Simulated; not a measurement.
# Zn2Ca4N4, PBE: a self-consistent calculation at fixed positions

Program: an electronic-structure code (development build), plane waves with its own PAW datasets. The cell is disordered. It was generated, and needn't be a real material.

## Input

Lengths are in Å, energies in eV and positions fractional. Keys for the starting density, mixing and convergence are left out.

```yaml
crystal:
  lattice:
    - [5.743149, -0.573912, 0.622772]
    - [-0.642933, 5.362414, 0.901741]
    - [0.288433, 0.334814, 5.500379]
  atoms:
    - { symbol: Zn, position: [0.788576, 0.781963, 0.471905] }
    - { symbol: Zn, position: [0.919337, 0.222527, 0.095235] }
    - { symbol: Ca, position: [0.888765, 0.245996, 0.594921] }
    - { symbol: Ca, position: [0.897484, 0.747485, 0.97958] }
    - { symbol: Ca, position: [0.477629, 0.308327, 0.019278] }
    - { symbol: Ca, position: [0.301476, 0.708603, 0.543161] }
    - { symbol: "N", position: [0.37128, 0.263689, 0.57493] }
    - { symbol: "N", position: [0.126509, 0.968235, 0.238553] }
    - { symbol: "N", position: [0.16811, 0.511979, 0.185934] }
    - { symbol: "N", position: [0.308631, 0.979001, 0.833834] }
kpoints:
  mp_grid: { grid: [3, 4, 4], shift: [0.5, 0.0, 0.0] }
magnetization:
  spin_polarized: false
scf:
  occupations: { method: fermi_dirac, width: 0.0161 }
  lower_state_search: "off"
hamiltonian:
  pseudopotentials: { kind: paw }
  xc: pbe
basis:
  ecutwfc: 420
```

## Result

- Free energy: -15437.0627 eV per cell, -1543.7063 eV per atom (its zero depends on the PAW datasets)
- Energy extrapolated to zero smearing: -15437.0588 eV per cell
- Valence electrons: 84
- k-points at the start of the run: 26
- Spin: not polarised

Electrons near each atom are the smooth valence density's integral over a sphere (radii in Å: Zn 1.40, Ca 1.40, N 1.02). The spheres may overlap, only waves up to 11 Å⁻¹ are summed, and the values aren't ionic charges.

| Atom | Electrons |
|---|---|
| Zn 1 | 11.42 |
| Zn 2 | 11.61 |
| Ca 3 | 8.59 |
| Ca 4 | 8.71 |
| Ca 5 | 8.63 |
| Ca 6 | 8.59 |
| N 7 | 4.47 |
| N 8 | 4.61 |
| N 9 | 4.56 |
| N 10 | 4.52 |

Long-wave Fourier components of the smooth valence density, as the integral over the cell of the density times exp(-iG·r), in electrons:

| h k l | d, Å | Re | Im |
|---|---|---|---|
| 1 0 0 | 5.574 | 14.6 | 1.93 |
| 0 0 1 | 5.273 | 0.25 | -3.94 |
| 0 1 0 | 5.192 | 3.01 | -2.43 |
| 1 -1 0 | 4.348 | 4.94 | 0.10 |
| 1 0 1 | 4.292 | 5.18 | -9.07 |
| 0 1 1 | 4.287 | -1.36 | -12.0 |
| 1 0 -1 | 3.492 | 2.73 | 7.55 |
| 1 -1 -1 | 3.448 | -5.53 | -5.27 |
| 1 1 0 | 3.417 | 3.62 | 3.39 |
| 1 1 1 | 3.350 | 4.88 | 0.56 |
| 0 1 -1 | 3.303 | 0.59 | -13.9 |
| 1 -1 1 | 3.268 | 3.59 | -12.1 |
| 2 0 0 | 2.787 | -3.96 | 24.9 |
| 2 -1 0 | 2.741 | -7.24 | 21.3 |

This state isn't known to be the ground state.
